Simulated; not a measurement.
# Bi2F2Br2, LDA: a self-consistent calculation at fixed positions

Program: an electronic-structure code (development build), plane waves with its own PAW datasets. The cell is a known structure type with other elements put in, then strained and with its atoms displaced. It was generated, and needn't be a real material.

## Input

Lengths are in Å, energies in eV and positions fractional. Keys for the starting density, mixing and convergence are left out.

```yaml
crystal:
  lattice:
    - [3.993913, -0.028637, -0.015281]
    - [-0.028637, 4.035241, -0.005625]
    - [-0.031614, -0.011638, 8.073961]
  atoms:
    - { symbol: Bi, position: [0.971369, 0.510796, 0.145521] }
    - { symbol: Bi, position: [0.50769, 0.00506, 0.829242] }
    - { symbol: F, position: [0.028714, 0.008821, 0.999674] }
    - { symbol: F, position: [0.510407, 0.506085, 0.013417] }
    - { symbol: Br, position: [0.000634, 0.501454, 0.650431] }
    - { symbol: Br, position: [0.544566, 0.984564, 0.35018] }
kpoints:
  mp_grid: { grid: [5, 5, 3], shift: [0.5, 0.5, 0.0] }
magnetization:
  spin_polarized: false
scf:
  occupations: { method: gaussian, width: 0.2314 }
  lower_state_search: "off"
hamiltonian:
  pseudopotentials: { kind: paw }
  xc: lda
basis:
  ecutwfc: 420
```

## Result

- Free energy: -31147.0719 eV per cell, -5191.1786 eV per atom (its zero depends on the PAW datasets)
- Energy extrapolated to zero smearing: -31147.0136 eV per cell
- Valence electrons: 58
- k-points at the start of the run: 38
- Spin: not polarised

Electrons near each atom are the smooth valence density's integral over a sphere (radii in Å: Bi 1.40, F 0.96, Br 1.40). The spheres may overlap, only waves up to 11 Å⁻¹ are summed, and the values aren't ionic charges.

| Atom | Electrons |
|---|---|
| Bi 1 | 12.69 |
| Bi 2 | 12.62 |
| F 3 | 6.69 |
| F 4 | 6.72 |
| Br 5 | 5.98 |
| Br 6 | 5.99 |

Long-wave Fourier components of the smooth valence density, as its integral over the cell times exp(-iG·r), in electrons:

| h k l | d, Å | Re | Im |
|---|---|---|---|
| 0 0 1 | 8.074 | 20.7 | 0.62 |
| 0 0 2 | 4.037 | 1.31 | -2.20 |
| 0 1 0 | 4.035 | 0.04 | 0.71 |
| 1 0 0 | 3.994 | -0.11 | 2.73 |
| 0 1 -1 | 3.614 | -2.24 | -9.91 |
| 0 1 1 | 3.605 | -0.14 | 9.70 |
| 1 0 -1 | 3.591 | -0.80 | 8.75 |
| 1 0 1 | 3.569 | 2.77 | -8.84 |
| 1 -1 0 | 2.859 | -9.17 | -1.53 |
| 0 1 -2 | 2.858 | -2.54 | -19.3 |
| 1 0 -2 | 2.850 | 1.80 | 15.7 |
| 0 1 2 | 2.850 | -1.53 | 18.9 |
| 1 0 2 | 2.828 | 2.40 | -18.2 |
| 1 1 0 | 2.818 | -9.30 | -1.49 |

This state isn't known to be the ground state.
